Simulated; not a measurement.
# BRb, PBE: a self-consistent calculation at fixed positions

Program: an electronic-structure code (development build), plane waves with its own PAW datasets. The system is an isolated atom, molecule or cluster in a periodic box.

## Input

Lengths are in Å, energies in eV and positions fractional. Keys for the starting density, mixing and convergence are left out.

```yaml
crystal:
  lattice:
    - [10.403521, 0.0, 0.0]
    - [0.0, 8.717924, 0.0]
    - [0.0, 0.0, 10.692074]
  atoms:
    - { symbol: B, position: [0.585773984, 0.506263173, 0.616545355], spin: 1.0 }
    - { symbol: Rb, position: [0.414226016, 0.493736827, 0.383454645], spin: 0.0 }
kpoints:
  mp_grid: { grid: [1, 1, 1], shift: [0.0, 0.0, 0.0] }
magnetization:
  spin_polarized: true
scf:
  occupations: { method: gaussian, width: 0.032 }
hamiltonian:
  pseudopotentials: { kind: paw }
  xc: pbe
basis:
  ecutwfc: 420
total_charge: 1
```

## Result

- Free energy: -3414.5309 eV per cell, -1707.2654 eV per atom (its zero depends on the PAW datasets)
- Energy extrapolated to zero smearing: -3414.5309 eV per cell
- Valence electrons: 11
- k-points at the start of the run: 1
- Spin: collinear
- Total spin moment of the cell: about 1.0 μB

Electrons near each atom are the smooth valence density's integral over a sphere (radii in Å: B 1.15, Rb 1.40). The spheres may overlap, only waves up to 11 Å⁻¹ are summed, and the values aren't ionic charges. The spin moments are the program's own, from other spheres that don't overlap.

| Atom | Electrons | Spin moment, μB |
|---|---|---|
| B 1 | 1.89 | 0.71 |
| Rb 2 | 7.42 | 0.03 |

Long-wave Fourier components of the smooth valence density, as its integral over the cell times exp(-iG·r), in electrons:

| h k l | d, Å | Re | Im |
|---|---|---|---|
| 0 0 1 | 10.692 | -7.73 | -3.37 |
| 1 0 0 | 10.403 | -8.90 | -2.57 |
| 0 1 0 | 8.718 | -10.1 | -0.19 |
| 1 0 1 | 7.456 | 2.94 | 4.66 |
| 1 0 -1 | 7.456 | 9.64 | -0.92 |
| 0 1 1 | 6.757 | 6.86 | 3.29 |
| 0 1 -1 | 6.757 | 7.37 | -3.01 |
| 1 1 0 | 6.682 | 8.00 | 2.56 |
| 1 -1 0 | 6.682 | 8.39 | 2.25 |
| 1 1 1 | 5.667 | -2.37 | -4.41 |
| 1 1 -1 | 5.667 | -8.95 | 0.69 |
| 1 -1 1 | 5.667 | -3.04 | -4.30 |
| 1 -1 -1 | 5.667 | -8.81 | 1.03 |
| 0 0 2 | 5.346 | 1.01 | 4.48 |

This state isn't known to be the ground state.
